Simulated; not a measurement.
# Cs2Gd2Cd2Se6, PBE: a self-consistent calculation at fixed positions

Program: an electronic-structure code (development build), plane waves with its own PAW datasets. The cell is a known structure type with other elements put in, then strained and with its atoms displaced. It was generated, and needn't be a real material.

## Input

Lengths are in Å, energies in eV and positions fractional. Keys for the starting density, mixing and convergence are left out.

```yaml
crystal:
  lattice:
    - [4.264179, -0.025134, -0.003787]
    - [2.179617, -8.160336, -0.052795]
    - [0.010003, -0.07109, -11.528283]
  atoms:
    - { symbol: Cs, position: [0.738551, 0.519538, 0.740693] }
    - { symbol: Cs, position: [0.238853, 0.494107, 0.257903] }
    - { symbol: Gd, position: [0.960524, 0.015688, 0.975184] }
    - { symbol: Gd, position: [0.047725, 0.977969, 0.516951] }
    - { symbol: Cd, position: [0.405494, 0.082561, 0.744065] }
    - { symbol: Cd, position: [0.522583, 0.902596, 0.235875] }
    - { symbol: Se, position: [0.390556, 0.231214, 0.957134] }
    - { symbol: Se, position: [0.561409, 0.794011, 0.437424] }
    - { symbol: Se, position: [0.654693, 0.773444, 0.080987] }
    - { symbol: Se, position: [0.367844, 0.216865, 0.56393] }
    - { symbol: Se, position: [0.070008, 0.896465, 0.755526] }
    - { symbol: Se, position: [0.97393, 0.095622, 0.246376] }
kpoints:
  mp_grid: { grid: [5, 3, 2], shift: [0.5, 0.0, 0.0] }
magnetization:
  spin_polarized: false
scf:
  occupations: { method: fermi_dirac }
  lower_state_search: "off"
hamiltonian:
  pseudopotentials: { kind: paw }
  xc: pbe
basis:
  ecutwfc: 420
```

## Result

- Free energy: -79327.3702 eV per cell, -6610.6142 eV per atom (its zero depends on the PAW datasets)
- Energy extrapolated to zero smearing: -79326.5026 eV per cell
- Valence electrons: 190
- k-points at the start of the run: 16
- Spin: not polarised

Electrons near each atom are the smooth valence density's integral over a sphere (radii in Å: Cs 1.40, Gd 1.40, Cd 1.40, Se 1.40). The spheres may overlap, only waves up to 11 Å⁻¹ are summed, and the values aren't ionic charges.

| Atom | Electrons |
|---|---|
| Cs 1 | 6.68 |
| Cs 2 | 6.69 |
| Gd 3 | 15.86 |
| Gd 4 | 15.92 |
| Cd 5 | 19.02 |
| Cd 6 | 19.29 |
| Se 7 | 15.06 |
| Se 8 | 15.22 |
| Se 9 | 15.43 |
| Se 10 | 15.18 |
| Se 11 | 15.25 |
| Se 12 | 15.04 |

Long-wave Fourier components of the smooth valence density, as its integral over the cell times exp(-iG·r), in electrons:

| h k l | d, Å | Re | Im |
|---|---|---|---|
| 0 0 1 | 11.528 | 0.81 | 1.12 |
| 0 1 0 | 8.147 | 85.0 | 3.02 |
| 0 1 1 | 6.692 | 22.3 | 0.19 |
| 0 1 -1 | 6.614 | -24.0 | -7.15 |
| 0 0 2 | 5.764 | -7.15 | -7.81 |
| 0 1 2 | 4.733 | -4.66 | -8.14 |
| 0 1 -2 | 4.678 | -6.01 | -3.93 |
| 1 1 0 | 4.137 | -20.7 | -11.7 |
| 1 0 0 | 4.113 | -17.3 | -12.9 |
| 0 2 0 | 4.073 | 8.29 | 4.08 |
| 1 1 1 | 3.900 | -17.7 | 14.9 |
| 1 1 -1 | 3.888 | 14.7 | 5.71 |
| 1 0 -1 | 3.876 | -18.9 | 6.80 |
| 1 0 1 | 3.872 | 24.8 | 18.6 |

This state isn't known to be the ground state.
